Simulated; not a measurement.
# Bi2O4S2Sr2, PBE with spin-orbit coupling: a self-consistent calculation at fixed positions

Program: an electronic-structure code (development build), plane waves with its own PAW datasets. The cell is a known structure type with other elements put in, at an estimated volume. It was generated, and needn't be a real material.

## Input

Lengths are in Å, energies in eV and positions fractional. Keys for the starting density, mixing and convergence are left out.

```yaml
crystal:
  lattice:
    - [5.54957, 0.0, 0.0]
    - [2.774785, -6.169899, 0.0]
    - [0.0, 0.0, -5.432567]
  atoms:
    - { symbol: Bi, position: [0.0796, 0.8408, 0.75] }
    - { symbol: Bi, position: [0.9204, 0.1592, 0.25] }
    - { symbol: O, position: [0.247, 0.0, 0.0] }
    - { symbol: O, position: [0.753, 0.0, 0.5] }
    - { symbol: O, position: [0.753, 0.0, 0.0] }
    - { symbol: O, position: [0.247, 0.0, 0.5] }
    - { symbol: S, position: [0.7456, 0.5088, 0.75] }
    - { symbol: S, position: [0.2544, 0.4912, 0.25] }
    - { symbol: Sr, position: [0.3943, 0.2114, 0.75] }
    - { symbol: Sr, position: [0.6057, 0.7886, 0.25] }
kpoints:
  mp_grid: { grid: [4, 3, 4], shift: [0.5, 0.5, 0.5] }
magnetization:
  noncollinear: true
  spin_orbit: true
scf:
  occupations: { method: gaussian, width: 0.1566 }
hamiltonian:
  pseudopotentials: { kind: paw_fr }
  xc: pbe
basis:
  ecutwfc: 420
```

## Result

- Free energy: -36043.4141 eV per cell, -3604.3414 eV per atom (its zero depends on the PAW datasets)
- Energy extrapolated to zero smearing: -36043.3417 eV per cell
- Valence electrons: 86
- k-points at the start of the run: 12
- Spin: spinor wavefunctions, with every site's spin moment under 0.01 μB

Electrons near each atom are the smooth valence density's integral over a sphere (radii in Å: Bi 1.40, O 0.95, S 1.32, Sr 1.40). The spheres may overlap, only waves up to 11 Å⁻¹ are summed, and the values aren't ionic charges.

| Atom | Electrons |
|---|---|
| Bi 1 | 12.91 |
| Bi 2 | 12.91 |
| O 3 | 5.72 |
| O 4 | 5.72 |
| O 5 | 5.72 |
| O 6 | 5.72 |
| S 7 | 5.09 |
| S 8 | 5.09 |
| Sr 9 | 8.22 |
| Sr 10 | 8.22 |

Long-wave Fourier components of the smooth valence density, as its integral over the cell times exp(-iG·r), in electrons:

| h k l | d, Å | Re | Im |
|---|---|---|---|
| 0 1 0 | 6.170 | 29.9 | 0.00 |
| 1 0 0 | 5.061 | 8.78 | 0.00 |
| 1 1 0 | 5.061 | 8.78 | 0.00 |
| 0 1 1 | 4.077 | -5.30 | 0.00 |
| 0 1 -1 | 4.077 | 5.30 | 0.00 |
| 1 0 1 | 3.703 | 9.17 | 0.00 |
| 1 0 -1 | 3.703 | -9.17 | 0.00 |
| 1 1 1 | 3.703 | -9.17 | 0.00 |
| 1 1 -1 | 3.703 | 9.17 | 0.00 |
| 1 2 0 | 3.304 | 6.13 | 0.00 |
| 1 -1 0 | 3.304 | 6.13 | 0.00 |
| 0 2 0 | 3.085 | 8.29 | 0.00 |
| 1 2 1 | 2.823 | -27.3 | 0.00 |
| 1 2 -1 | 2.823 | 27.3 | 0.00 |

A later search on this cell and these settings reached a state 7.9 meV per atom lower, so the state above isn't the ground state.
